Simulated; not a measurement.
# P7SrAl2B2, a composed functional: a self-consistent calculation at fixed positions

Program: an electronic-structure code (development build), plane waves with its own PAW datasets. The cell is a known structure type with other elements put in, at an estimated volume. It was generated, and needn't be a real material.

## Input

Lengths are in Å, energies in eV and positions fractional. Keys for the starting density, mixing and convergence are left out.

```yaml
crystal:
  lattice:
    - [2.823991, 4.891288, 0.0]
    - [-2.823991, 4.891288, 0.0]
    - [0.0, -3.260855, 9.18924]
  atoms:
    - { symbol: P, position: [0.5, 0.4999, 0.4999] }
    - { symbol: P, position: [0.3205, 0.9572, 0.7927] }
    - { symbol: P, position: [0.515, 0.3205, 0.7927] }
    - { symbol: P, position: [0.9572, 0.515, 0.7927] }
    - { symbol: P, position: [0.485, 0.0428, 0.2073] }
    - { symbol: P, position: [0.0428, 0.6795, 0.2073] }
    - { symbol: P, position: [0.6795, 0.485, 0.2073] }
    - { symbol: Sr, position: [0.0, 0.0, 0.0] }
    - { symbol: Al, position: [0.5704, 0.5703, 0.7111] }
    - { symbol: Al, position: [0.4296, 0.4297, 0.2889] }
    - { symbol: B, position: [0.7353, 0.7352, 0.2058] }
    - { symbol: B, position: [0.2647, 0.2648, 0.7942] }
kpoints:
  mp_grid: { grid: [4, 4, 2], shift: [0.0, 0.0, 0.5] }
magnetization:
  spin_polarized: false
scf:
  occupations: { method: fermi_dirac, width: 0.0216 }
  lower_state_search: "off"
hamiltonian:
  pseudopotentials: { kind: paw }
  xc: { exchange: r2scan, correlation: pbesol }
basis:
  ecutwfc: 500
```

## Result

- Free energy: -10275.6192 eV per cell, -856.3016 eV per atom (its zero depends on the PAW datasets)
- Energy extrapolated to zero smearing: -10275.6141 eV per cell
- Valence electrons: 57
- k-points at the start of the run: 16
- Spin: not polarised

Electrons near each atom are the smooth valence density's integral over a sphere (radii in Å: P 1.39, Sr 1.40, Al 1.40, B 1.15). The spheres may overlap, only waves up to 11 Å⁻¹ are summed, and the values aren't ionic charges.

| Atom | Electrons |
|---|---|
| P 1 | 4.84 |
| P 2 | 5.22 |
| P 3 | 5.22 |
| P 4 | 5.22 |
| P 5 | 5.22 |
| P 6 | 5.22 |
| P 7 | 5.22 |
| Sr 8 | 8.10 |
| Al 9 | 4.04 |
| Al 10 | 4.04 |
| B 11 | 4.39 |
| B 12 | 4.39 |

Long-wave Fourier components of the smooth valence density, as its integral over the cell times exp(-iG·r), in electrons:

| h k l | d, Å | Re | Im |
|---|---|---|---|
| 0 0 1 | 9.189 | 11.8 | 0.00 |
| 0 1 0 | 4.816 | -2.88 | 0.00 |
| 1 0 0 | 4.816 | -2.87 | 0.00 |
| 1 1 -1 | 4.816 | -2.87 | 0.00 |
| 0 1 -1 | 4.610 | 3.49 | 0.00 |
| 1 0 -1 | 4.610 | 3.49 | 0.00 |
| 1 1 0 | 4.610 | 3.48 | 0.00 |
| 0 0 2 | 4.595 | -13.2 | 0.00 |
| 0 1 1 | 3.989 | 14.4 | 0.01 |
| 1 0 1 | 3.989 | 14.4 | 0.00 |
| 1 1 -2 | 3.989 | 14.4 | 0.00 |
| 0 1 -2 | 3.659 | 3.27 | 0.00 |
| 1 0 -2 | 3.659 | 3.27 | 0.01 |
| 1 1 1 | 3.659 | 3.27 | 0.00 |

This state isn't known to be the ground state.
